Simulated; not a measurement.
# Er4, a composed functional +U: a self-consistent calculation at fixed positions

Program: an electronic-structure code (development build), plane waves with its own PAW datasets. The cell is strained, with displaced atoms. It was generated, and needn't be a real material.

## Input

Lengths are in Å, energies in eV and positions fractional. Keys for the starting density, mixing and convergence are left out.

```yaml
crystal:
  lattice:
    - [5.597344, 3.196619, 0.020102]
    - [-1.812358, 3.104087, -0.01395]
    - [1.919225, 3.140496, 5.406703]
  atoms:
    - { symbol: Er, position: [0.030649, 0.373553, 0.251012] }
    - { symbol: Er, position: [0.544362, 0.898482, 0.247947] }
    - { symbol: Er, position: [0.468912, 0.120859, 0.747458] }
    - { symbol: Er, position: [0.955889, 0.647882, 0.747298] }
kpoints:
  mp_grid: { grid: [3, 5, 4], shift: [0.5, 0.0, 0.0] }
magnetization:
  spin_polarized: false
scf:
  occupations: { method: fermi_dirac }
hamiltonian:
  pseudopotentials: { kind: paw }
  xc: { exchange: b88, correlation: pbe }
  hubbard:
    projectors: all-electron-ortho-atomic
    sites: [{ species: Er, l: f, u_eff: 3.91 }]
basis:
  ecutwfc: 420
```

## Result

- Free energy: -48467.5485 eV per cell, -12116.8871 eV per atom (its zero depends on the PAW datasets)
- Energy extrapolated to zero smearing: -48467.4707 eV per cell
- Valence electrons: 88
- k-points at the start of the run: 31
- Spin: not polarised

Electrons near each atom are the smooth valence density's integral over a sphere (radii in Å: Er 1.40). The spheres may overlap, only waves up to 11 Å⁻¹ are summed, and the values aren't ionic charges.

| Atom | Electrons |
|---|---|
| Er 1 | 20.10 |
| Er 2 | 20.10 |
| Er 3 | 20.10 |
| Er 4 | 20.10 |

Eigenvalues of the Hubbard occupation matrices (for one spin):

- Er 1 4f: 0.00 0.97 0.98 0.99 0.99 0.99 0.99
- Er 2 4f: 0.00 0.97 0.98 0.99 0.99 0.99 0.99
- Er 3 4f: 0.00 0.97 0.98 0.99 0.99 0.99 0.99
- Er 4 4f: 0.00 0.97 0.98 0.99 0.99 0.99 0.99

Long-wave Fourier components of the smooth valence density, as its integral over the cell times exp(-iG·r), in electrons:

| h k l | d, Å | Re | Im |
|---|---|---|---|
| 1 0 1 | 5.551 | -0.29 | -0.69 |
| 1 0 0 | 5.520 | 0.02 | 3.13 |
| 0 0 1 | 5.403 | -0.51 | 0.00 |
| 0 1 0 | 3.419 | 3.60 | -0.09 |
| 0 1 1 | 3.402 | -3.40 | 0.53 |
| 2 0 1 | 3.223 | -27.8 | -0.30 |
| 1 0 2 | 3.153 | 0.17 | -1.90 |
| 1 -1 0 | 3.152 | -31.4 | -1.83 |
| 1 0 -1 | 3.136 | -0.35 | 0.63 |
| 1 1 1 | 3.127 | -30.4 | 1.50 |
| 2 0 2 | 2.776 | -48.9 | -0.98 |
| 2 0 0 | 2.760 | 49.1 | 0.03 |
| 1 -1 1 | 2.735 | 46.6 | 3.56 |
| 1 -1 -1 | 2.711 | -46.0 | -2.62 |

This state isn't known to be the ground state.
